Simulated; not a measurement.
# Rb4Na3YS4, r2SCAN: a self-consistent calculation at fixed positions

Program: an electronic-structure code (development build), plane waves with its own PAW datasets. The cell is a crystal's, with a point defect. It was generated, and needn't be a real material.

## Input

Lengths are in Å, energies in eV and positions fractional. Keys for the starting density, mixing and convergence are left out.

```yaml
crystal:
  lattice:
    - [9.505281, 0.114318, 0.242487]
    - [0.057159, 4.795149, -0.00077]
    - [0.195162, -0.001239, 7.708692]
  atoms:
    - { symbol: Rb, position: [0.955438, 0.409122, 0.640397] }
    - { symbol: Rb, position: [0.472787, 0.529927, 0.629273] }
    - { symbol: Rb, position: [0.270345, 0.970183, 0.367206] }
    - { symbol: Rb, position: [0.762442, 0.040055, 0.362602] }
    - { symbol: Na, position: [0.949317, 0.058117, 0.003408] }
    - { symbol: "Y", position: [0.502145, 0.948846, 0.987521] }
    - { symbol: Na, position: [0.250954, 0.478318, 0.023219] }
    - { symbol: Na, position: [0.736402, 0.433837, 0.029698] }
    - { symbol: S, position: [0.969893, 0.484775, 0.207554] }
    - { symbol: S, position: [0.469505, 0.574372, 0.182052] }
    - { symbol: S, position: [0.248721, 0.937447, 0.826273] }
    - { symbol: S, position: [0.734733, 0.975805, 0.800193] }
kpoints:
  mp_grid: { grid: [2, 4, 3], shift: [0.5, 0.0, 0.0] }
magnetization:
  spin_polarized: false
scf:
  occupations: { method: gaussian, width: 0.028 }
  lower_state_search: "off"
hamiltonian:
  pseudopotentials: { kind: paw }
  xc: r2scan
basis:
  ecutwfc: 500
```

## Result

- Free energy: -25072.3747 eV per cell, -2089.3646 eV per atom (its zero depends on the PAW datasets)
- Energy extrapolated to zero smearing: -25072.3747 eV per cell
- Valence electrons: 98
- k-points at the start of the run: 12
- Spin: not polarised

Electrons near each atom are the smooth valence density's integral over a sphere (radii in Å: Rb 1.40, Na 1.40, Y 1.40, S 1.32). The spheres may overlap, only waves up to 11 Å⁻¹ are summed, and the values aren't ionic charges.

| Atom | Electrons |
|---|---|
| Rb 1 | 7.47 |
| Rb 2 | 7.49 |
| Rb 3 | 7.49 |
| Rb 4 | 7.50 |
| Na 5 | 8.35 |
| Y 6 | 9.11 |
| Na 7 | 8.40 |
| Na 8 | 8.37 |
| S 9 | 5.30 |
| S 10 | 5.48 |
| S 11 | 5.29 |
| S 12 | 5.37 |

Long-wave Fourier components of the smooth valence density, as its integral over the cell times exp(-iG·r), in electrons:

| h k l | d, Å | Re | Im |
|---|---|---|---|
| 1 0 0 | 9.494 | -3.72 | 3.65 |
| 0 0 1 | 7.701 | 22.1 | -2.53 |
| 1 0 1 | 6.135 | -2.22 | 0.23 |
| 1 0 -1 | 5.838 | -1.63 | 2.36 |
| 0 1 0 | 4.794 | 0.88 | -2.95 |
| 2 0 0 | 4.747 | -2.75 | 13.6 |
| 1 1 0 | 4.321 | 8.04 | -8.68 |
| 1 -1 0 | 4.239 | -7.68 | 13.9 |
| 2 0 1 | 4.136 | 0.06 | 3.04 |
| 0 1 -1 | 4.072 | -0.16 | -2.36 |
| 0 1 1 | 4.068 | -0.87 | -0.32 |
| 2 0 -1 | 3.952 | -3.03 | -4.94 |
| 0 0 2 | 3.851 | 13.5 | -3.34 |
| 1 1 1 | 3.804 | 2.40 | -0.53 |

This state isn't known to be the ground state.
